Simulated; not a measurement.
# Bi3Pt3, LDA: a self-consistent calculation at fixed positions

Program: an electronic-structure code (development build), plane waves with its own PAW datasets. The cell is a known structure type with other elements put in, at an estimated volume, with no exact symmetry. It was generated, and needn't be a real material.

## Input

Lengths are in Å, energies in eV and positions fractional. Keys for the starting density, mixing and convergence are left out.

```yaml
crystal:
  lattice:
    - [2.83552973, 4.75497969, -0.01069126]
    - [-2.81554197, 4.74344004, -0.0089478]
    - [-0.00144246, -0.0093849, 4.58117566]
  atoms:
    - { symbol: Bi, position: [0.527219, 0.479627, 0.982665] }
    - { symbol: Bi, position: [0.485596, 0.989276, 0.044952] }
    - { symbol: Bi, position: [0.969518, 0.538629, 0.027349] }
    - { symbol: Pt, position: [0.996221, 0.981153, 0.925003] }
    - { symbol: Pt, position: [0.313477, 0.359796, 0.495036] }
    - { symbol: Pt, position: [0.698243, 0.650215, 0.488553] }
kpoints:
  mp_grid: { grid: [4, 4, 4], shift: [0.5, 0.5, 0.5] }
magnetization:
  spin_polarized: false
scf:
  occupations: { method: fermi_dirac }
  lower_state_search: "off"
hamiltonian:
  pseudopotentials: { kind: paw }
  xc: lda
basis:
  ecutwfc: 420
```

## Result

- Free energy: -72985.4993 eV per cell, -12164.2499 eV per atom (its zero depends on the PAW datasets)
- Energy extrapolated to zero smearing: -72985.4446 eV per cell
- Valence electrons: 99
- k-points at the start of the run: 32
- Spin: not polarised

Electrons near each atom are the smooth valence density's integral over a sphere (radii in Å: Bi 1.40, Pt 1.40). The spheres may overlap, only waves up to 11 Å⁻¹ are summed, and the values aren't ionic charges.

| Atom | Electrons |
|---|---|
| Bi 1 | 13.32 |
| Bi 2 | 13.28 |
| Bi 3 | 13.45 |
| Pt 4 | 17.09 |
| Pt 5 | 17.05 |
| Pt 6 | 17.22 |

Long-wave Fourier components of the smooth valence density, as its integral over the cell times exp(-iG·r), in electrons:

| h k l | d, Å | Re | Im |
|---|---|---|---|
| 1 0 0 | 4.865 | -7.00 | 3.79 |
| 0 1 0 | 4.848 | -14.2 | 4.34 |
| 1 1 0 | 4.749 | -11.8 | 1.46 |
| 0 0 1 | 4.581 | 16.3 | 1.21 |
| 1 0 -1 | 3.340 | 10.3 | -3.47 |
| 0 1 -1 | 3.332 | 16.0 | -1.81 |
| 1 0 1 | 3.331 | 10.8 | 8.13 |
| 0 1 1 | 3.327 | 16.8 | 6.52 |
| 1 1 -1 | 3.304 | 16.0 | -11.3 |
| 1 1 1 | 3.290 | 13.1 | 10.1 |
| 1 -1 0 | 2.825 | 22.9 | -6.52 |
| 2 1 0 | 2.767 | 22.4 | 1.88 |
| 1 2 0 | 2.757 | 22.2 | -3.61 |
| 2 0 0 | 2.433 | 13.0 | 2.69 |

This state isn't known to be the ground state.
